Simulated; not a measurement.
# Cs2Au2Te2, r2SCAN: a self-consistent calculation at fixed positions

Program: an electronic-structure code (development build), plane waves with its own PAW datasets. The cell is strained, with displaced atoms. It was generated, and needn't be a real material.

## Input

Lengths are in Å, energies in eV and positions fractional. Keys for the starting density, mixing and convergence are left out.

```yaml
crystal:
  lattice:
    - [6.185998, -0.001245, 0.019934]
    - [-0.001067, 5.268621, 0.004426]
    - [0.023018, 0.005959, 7.097651]
  atoms:
    - { symbol: Cs, position: [0.252305, 0.488789, 0.740687] }
    - { symbol: Cs, position: [0.739153, 0.505317, 0.304703] }
    - { symbol: Au, position: [0.996227, 0.999427, 0.99833] }
    - { symbol: Au, position: [0.516275, 0.975695, 0.977499] }
    - { symbol: Te, position: [0.267253, 0.014324, 0.311033] }
    - { symbol: Te, position: [0.786353, 0.984424, 0.718523] }
kpoints:
  mp_grid: { grid: [3, 4, 3], shift: [0.5, 0.5, 0.0] }
magnetization:
  spin_polarized: false
scf:
  occupations: { method: fermi_dirac }
  lower_state_search: "off"
hamiltonian:
  pseudopotentials: { kind: paw }
  xc: r2scan
basis:
  ecutwfc: 500
```

## Result

- Free energy: -51692.8195 eV per cell, -8615.4699 eV per atom (its zero depends on the PAW datasets)
- Energy extrapolated to zero smearing: -51692.8195 eV per cell
- Valence electrons: 88
- k-points at the start of the run: 18
- Spin: not polarised

Electrons near each atom are the smooth valence density's integral over a sphere (radii in Å: Cs 1.40, Au 1.40, Te 1.40). The spheres may overlap, only waves up to 11 Å⁻¹ are summed, and the values aren't ionic charges.

| Atom | Electrons |
|---|---|
| Cs 1 | 6.69 |
| Cs 2 | 6.68 |
| Au 3 | 17.99 |
| Au 4 | 17.91 |
| Te 5 | 14.10 |
| Te 6 | 14.38 |

Long-wave Fourier components of the smooth valence density, as the integral over the cell of the density times exp(-iG·r), in electrons:

| h k l | d, Å | Re | Im |
|---|---|---|---|
| 0 0 1 | 7.098 | 23.4 | 3.74 |
| 1 0 0 | 6.186 | 1.17 | 1.76 |
| 0 1 0 | 5.269 | 46.3 | 2.39 |
| 1 0 1 | 4.678 | -13.1 | 5.04 |
| 1 0 -1 | 4.649 | 13.7 | 0.37 |
| 0 1 1 | 4.234 | 22.4 | 4.96 |
| 0 1 -1 | 4.227 | 26.3 | -0.15 |
| 1 -1 0 | 4.012 | 4.81 | 3.29 |
| 1 1 0 | 4.010 | -0.88 | -0.21 |
| 0 0 2 | 3.549 | 1.33 | 9.50 |
| 1 1 1 | 3.500 | -26.7 | 3.83 |
| 1 -1 1 | 3.497 | -27.8 | 8.45 |
| 1 -1 -1 | 3.488 | 27.3 | 4.86 |
| 1 1 -1 | 3.483 | 27.8 | 1.37 |

This state isn't known to be the ground state.
